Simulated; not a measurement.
# Ru2As4Bi, r2SCAN: a self-consistent calculation at fixed positions

Program: an electronic-structure code (development build), plane waves with its own PAW datasets. The cell is a crystal's, with a point defect. It was generated, and needn't be a real material.

## Input

Lengths are in Å, energies in eV and positions fractional. Keys for the starting density, mixing and convergence are left out.

```yaml
crystal:
  lattice:
    - [6.012054, -0.012666, -0.083709]
    - [-0.014205, 6.755479, -0.105228]
    - [-0.044714, -0.050121, 3.17947]
  atoms:
    - { symbol: Ru, position: [0.000525, 0.986134, 0.00039] }
    - { symbol: Ru, position: [0.511209, 0.503154, 0.511215] }
    - { symbol: As, position: [0.177002, 0.358789, 0.003106] }
    - { symbol: As, position: [0.831762, 0.633679, 0.985836] }
    - { symbol: As, position: [0.682343, 0.14026, 0.491898] }
    - { symbol: As, position: [0.316508, 0.85162, 0.489223] }
    - { symbol: Bi, position: [0.094312, 0.604861, 0.448488] }
kpoints:
  mp_grid: { grid: [3, 3, 6], shift: [0.0, 0.5, 0.0] }
magnetization:
  spin_polarized: false
scf:
  occupations: { method: fermi_dirac }
  lower_state_search: "off"
hamiltonian:
  pseudopotentials: { kind: paw }
  xc: r2scan
basis:
  ecutwfc: 500
```

## Result

- Free energy: -43637.5254 eV per cell, -6233.9322 eV per atom (its zero depends on the PAW datasets)
- Energy extrapolated to zero smearing: -43637.4411 eV per cell
- Valence electrons: 107
- k-points at the start of the run: 28
- Spin: not polarised

Electrons near each atom are the smooth valence density's integral over a sphere (radii in Å: Ru 1.40, As 1.40, Bi 1.40). The spheres may overlap, only waves up to 11 Å⁻¹ are summed, and the values aren't ionic charges.

| Atom | Electrons |
|---|---|
| Ru 1 | 15.06 |
| Ru 2 | 15.17 |
| As 3 | 14.64 |
| As 4 | 14.97 |
| As 5 | 13.83 |
| As 6 | 14.61 |
| Bi 7 | 14.27 |

Long-wave Fourier components of the smooth valence density, as its integral over the cell times exp(-iG·r), in electrons:

| h k l | d, Å | Re | Im |
|---|---|---|---|
| 0 1 0 | 6.753 | -11.1 | 9.41 |
| 1 0 0 | 6.010 | 11.8 | -6.35 |
| 1 -1 0 | 4.500 | -0.36 | -2.44 |
| 1 1 0 | 4.479 | 9.19 | 10.6 |
| 0 2 0 | 3.377 | 14.9 | -7.46 |
| 0 0 1 | 3.177 | -7.82 | -2.46 |
| 2 0 0 | 3.005 | -2.38 | -8.16 |
| 1 -2 0 | 2.950 | -28.7 | 5.90 |
| 1 2 0 | 2.938 | 32.6 | -3.26 |
| 0 1 -1 | 2.910 | -1.27 | -4.49 |
| 1 0 -1 | 2.842 | 31.9 | 4.88 |
| 0 1 1 | 2.841 | 0.14 | -4.33 |
| 1 0 1 | 2.777 | 26.6 | 1.23 |
| 2 -1 0 | 2.751 | 16.0 | 2.29 |

This state isn't known to be the ground state.
